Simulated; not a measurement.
# Ba2Mn4O4, PBE +U: a self-consistent calculation at fixed positions

Program: an electronic-structure code (development build), plane waves with its own PAW datasets. The cell is a known structure type with other elements put in, at an estimated volume. It was generated, and needn't be a real material.

## Input

Lengths are in Å, energies in eV and positions fractional. Keys for the starting density, mixing and convergence are left out.

```yaml
crystal:
  lattice:
    - [0.0, 5.70437302, 0.0]
    - [5.70437302, 0.0, 0.0]
    - [2.85218701, 2.85218701, -5.01649909]
  atoms:
    - { symbol: Ba, position: [0.875, 0.125, 0.75] }
    - { symbol: Ba, position: [0.125, 0.875, 0.25] }
    - { symbol: Mn, position: [0.5, 0.5, 0.0], spin: 4.5 }
    - { symbol: Mn, position: [0.5, 0.0, 0.5], spin: 4.5 }
    - { symbol: Mn, position: [0.0, 0.5, 0.0], spin: -4.5 }
    - { symbol: Mn, position: [0.5, 0.5, 0.5], spin: -4.5 }
    - { symbol: O, position: [0.385, 0.135, 0.73] }
    - { symbol: O, position: [0.135, 0.385, 0.23] }
    - { symbol: O, position: [0.615, 0.865, 0.27] }
    - { symbol: O, position: [0.865, 0.615, 0.77] }
kpoints:
  mp_grid: { grid: [4, 4, 4], shift: [0.0, 0.0, 0.0] }
magnetization:
  spin_polarized: true
scf:
  occupations: { method: fermi_dirac }
hamiltonian:
  pseudopotentials: { kind: paw }
  xc: pbe
  hubbard:
    projectors: all-electron-ortho-atomic
    sites: [{ species: Mn, l: d, u_eff: 2.28 }]
basis:
  ecutwfc: 420
```

## Result

- Free energy: -29763.3481 eV per cell, -2976.3348 eV per atom (its zero depends on the PAW datasets)
- Energy extrapolated to zero smearing: -29763.3004 eV per cell
- Valence electrons: 104
- k-points at the start of the run: 24
- Spin: collinear
- Total spin moment of the cell: about 0.0 μB

Electrons near each atom are the smooth valence density's integral over a sphere (radii in Å: Ba 1.40, Mn 1.40, O 0.95). The spheres may overlap, only waves up to 11 Å⁻¹ are summed, and the values aren't ionic charges. The spin moments are the program's own, from other spheres that don't overlap.

| Atom | Electrons | Spin moment, μB |
|---|---|---|
| Ba 1 | 7.45 | 0.00 |
| Ba 2 | 7.45 | 0.00 |
| Mn 3 | 14.89 | 3.12 |
| Mn 4 | 14.89 | 3.12 |
| Mn 5 | 14.89 | -3.12 |
| Mn 6 | 14.89 | -3.12 |
| O 7 | 5.77 | 0.00 |
| O 8 | 5.77 | 0.00 |
| O 9 | 5.77 | 0.00 |
| O 10 | 5.77 | 0.00 |

Long-wave Fourier components of the smooth valence density, as its integral over the cell times exp(-iG·r), in electrons:

| h k l | d, Å | Re | Im |
|---|---|---|---|
| 0 1 1 | 4.959 | -17.5 | 0.00 |
| 1 0 1 | 4.959 | 17.5 | 0.00 |
| 0 1 0 | 4.959 | -17.5 | 0.00 |
| 1 0 0 | 4.959 | -17.5 | 0.00 |
| 1 1 2 | 3.143 | 10.9 | 0.00 |
| 1 1 0 | 3.143 | -10.9 | 0.00 |
| 1 -1 1 | 3.143 | 10.8 | 0.00 |
| 1 -1 -1 | 3.143 | -10.8 | 0.00 |
| 0 1 2 | 2.885 | -26.9 | 0.00 |
| 0 1 -1 | 2.885 | -26.9 | 0.00 |
| 1 0 2 | 2.885 | -26.9 | 0.00 |
| 1 0 -1 | 2.885 | 26.9 | 0.00 |
| 0 2 1 | 2.852 | 23.6 | 0.00 |
| 2 0 1 | 2.852 | -23.6 | 0.00 |

This state isn't known to be the ground state.
